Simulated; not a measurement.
# Ag3Cl3As3Zn2H2Br2, r2SCAN: a self-consistent calculation at fixed positions

Program: an electronic-structure code (development build), plane waves with its own PAW datasets. The cell is a stack of two films. It was generated, and needn't be a real material.

## Input

Lengths are in Å, energies in eV and positions fractional. Keys for the starting density, mixing and convergence are left out.

```yaml
crystal:
  lattice:
    - [4.219645, -0.022731, -0.025765]
    - [0.037764, -7.252296, -0.003218]
    - [-0.067304, 0.00506, 11.100493]
  atoms:
    - { symbol: Ag, position: [0.383212, 0.138545, 0.064661] }
    - { symbol: Ag, position: [0.36894, 0.302941, 0.549145] }
    - { symbol: Ag, position: [0.371148, 0.789277, 0.232562] }
    - { symbol: Cl, position: [0.9085, 0.460675, 0.084417] }
    - { symbol: Cl, position: [0.858134, 0.132503, 0.337143] }
    - { symbol: Cl, position: [0.844094, 0.621911, 0.431953] }
    - { symbol: As, position: [0.363455, 0.898577, 0.499385] }
    - { symbol: As, position: [0.408774, 0.412107, 0.264933] }
    - { symbol: As, position: [0.821637, 0.888621, 0.079057] }
    - { symbol: Zn, position: [0.962558, 0.852805, 0.892265] }
    - { symbol: Zn, position: [0.46163, 0.402243, 0.716569] }
    - { symbol: H, position: [0.005126, 0.654392, 0.732006] }
    - { symbol: H, position: [0.479806, 0.645384, 0.902004] }
    - { symbol: Br, position: [0.996591, 0.309596, 0.868569] }
    - { symbol: Br, position: [0.577121, 0.97808, 0.710668] }
kpoints:
  mp_grid: { grid: [4, 3, 2], shift: [0.0, 0.0, 0.0] }
magnetization:
  spin_polarized: false
scf:
  occupations: { method: gaussian, width: 0.0889 }
  lower_state_search: "off"
hamiltonian:
  pseudopotentials: { kind: paw }
  xc: r2scan
basis:
  ecutwfc: 500
```

## Result

- Free energy: -52916.7376 eV per cell, -3527.7825 eV per atom (its zero depends on the PAW datasets)
- Energy extrapolated to zero smearing: -52916.7164 eV per cell
- Valence electrons: 163
- k-points at the start of the run: 14
- Spin: not polarised

Electrons near each atom are the smooth valence density's integral over a sphere (radii in Å: Ag 1.40, Cl 1.28, As 1.40, Zn 1.40, H 0.66, Br 1.40). The spheres may overlap, only waves up to 11 Å⁻¹ are summed, and the values aren't ionic charges.

| Atom | Electrons |
|---|---|
| Ag 1 | 17.90 |
| Ag 2 | 18.19 |
| Ag 3 | 17.89 |
| Cl 4 | 6.10 |
| Cl 5 | 6.09 |
| Cl 6 | 6.07 |
| As 7 | 13.49 |
| As 8 | 13.46 |
| As 9 | 14.03 |
| Zn 10 | 11.12 |
| Zn 11 | 11.49 |
| H 12 | 0.50 |
| H 13 | 0.49 |
| Br 14 | 6.06 |
| Br 15 | 6.03 |

Long-wave Fourier components of the smooth valence density, as its integral over the cell times exp(-iG·r), in electrons:

| h k l | d, Å | Re | Im |
|---|---|---|---|
| 0 0 1 | 11.100 | 4.67 | -21.7 |
| 0 1 0 | 7.252 | 13.6 | -5.67 |
| 0 1 -1 | 6.073 | 2.62 | 11.7 |
| 0 1 1 | 6.069 | 28.9 | 3.46 |
| 0 0 2 | 5.550 | 6.95 | -20.0 |
| 0 1 -2 | 4.409 | 34.9 | -2.05 |
| 0 1 2 | 4.406 | 10.1 | -12.6 |
| 1 0 0 | 4.219 | -34.0 | -24.3 |
| 1 0 -1 | 3.960 | 30.3 | 7.32 |
| 1 0 1 | 3.928 | 15.4 | 26.7 |
| 0 0 3 | 3.700 | -11.3 | 2.39 |
| 1 1 0 | 3.664 | -10.0 | 21.7 |
| 1 -1 0 | 3.630 | 18.5 | -15.2 |
| 0 2 0 | 3.626 | -11.6 | 45.6 |

This state isn't known to be the ground state.
